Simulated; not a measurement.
# F6NaBiCs2, BLYP with spin-orbit coupling: a self-consistent calculation at fixed positions

Program: an electronic-structure code (development build), plane waves with its own PAW datasets. The cell is strained, with displaced atoms. It was generated, and needn't be a real material.

## Input

Lengths are in Å, energies in eV and positions fractional. Keys for the starting density, mixing and convergence are left out.

```yaml
crystal:
  lattice:
    - [-0.119129, 4.458829, 4.556283]
    - [4.52586, -0.192558, 4.629712]
    - [4.561572, 4.567969, -0.22827]
  atoms:
    - { symbol: F, position: [0.786456, 0.23021, 0.222033] }
    - { symbol: F, position: [0.22725, 0.746195, 0.229183] }
    - { symbol: F, position: [0.243363, 0.750511, 0.788541] }
    - { symbol: F, position: [0.773232, 0.254913, 0.761378] }
    - { symbol: F, position: [0.257654, 0.23916, 0.744846] }
    - { symbol: F, position: [0.76432, 0.729978, 0.254523] }
    - { symbol: Na, position: [0.508118, 0.504816, 0.486494] }
    - { symbol: Bi, position: [0.9927, 0.993744, 0.011618] }
    - { symbol: Cs, position: [0.240307, 0.262828, 0.224995] }
    - { symbol: Cs, position: [0.750713, 0.7442, 0.740532] }
kpoints:
  mp_grid: { grid: [4, 4, 4], shift: [0.5, 0.5, 0.0] }
magnetization:
  noncollinear: true
  spin_orbit: true
scf:
  occupations: { method: fermi_dirac, width: 0.1029 }
hamiltonian:
  pseudopotentials: { kind: paw_fr }
  xc: blyp
basis:
  ecutwfc: 420
```

## Result

- Free energy: -30218.4431 eV per cell, -3021.8443 eV per atom (its zero depends on the PAW datasets)
- Energy extrapolated to zero smearing: -30218.4431 eV per cell
- Valence electrons: 84
- k-points at the start of the run: 32
- Spin: spinor wavefunctions, with every site's spin moment under 0.01 μB

Electrons near each atom are the smooth valence density's integral over a sphere (radii in Å: F 0.96, Na 1.40, Bi 1.40, Cs 1.40). The spheres may overlap, only waves up to 11 Å⁻¹ are summed, and the values aren't ionic charges.

| Atom | Electrons |
|---|---|
| F 1 | 6.74 |
| F 2 | 6.72 |
| F 3 | 6.71 |
| F 4 | 6.70 |
| F 5 | 6.66 |
| F 6 | 6.69 |
| Na 7 | 8.26 |
| Bi 8 | 12.88 |
| Cs 9 | 6.69 |
| Cs 10 | 6.68 |

Long-wave Fourier components of the smooth valence density, as its integral over the cell times exp(-iG·r), in electrons:

| h k l | d, Å | Re | Im |
|---|---|---|---|
| 0 0 1 | 5.495 | 8.10 | -1.42 |
| 0 1 0 | 5.442 | 3.14 | 0.70 |
| 1 0 0 | 5.330 | 8.07 | 0.73 |
| 1 1 1 | 5.150 | 8.98 | 0.11 |
| 1 1 0 | 4.698 | 20.2 | -0.61 |
| 1 0 1 | 4.602 | 20.9 | -4.34 |
| 0 1 1 | 4.601 | 20.9 | 0.41 |
| 0 1 -1 | 3.400 | 11.2 | -0.43 |
| 1 0 -1 | 3.345 | 11.8 | 0.63 |
| 1 -1 0 | 3.286 | 11.2 | 0.08 |
| 1 2 1 | 3.232 | 10.4 | -0.27 |
| 1 1 2 | 3.222 | 12.0 | 2.50 |
| 2 1 1 | 3.185 | 11.2 | -0.49 |
| 1 1 -1 | 2.897 | 3.32 | 2.36 |

This state isn't known to be the ground state.
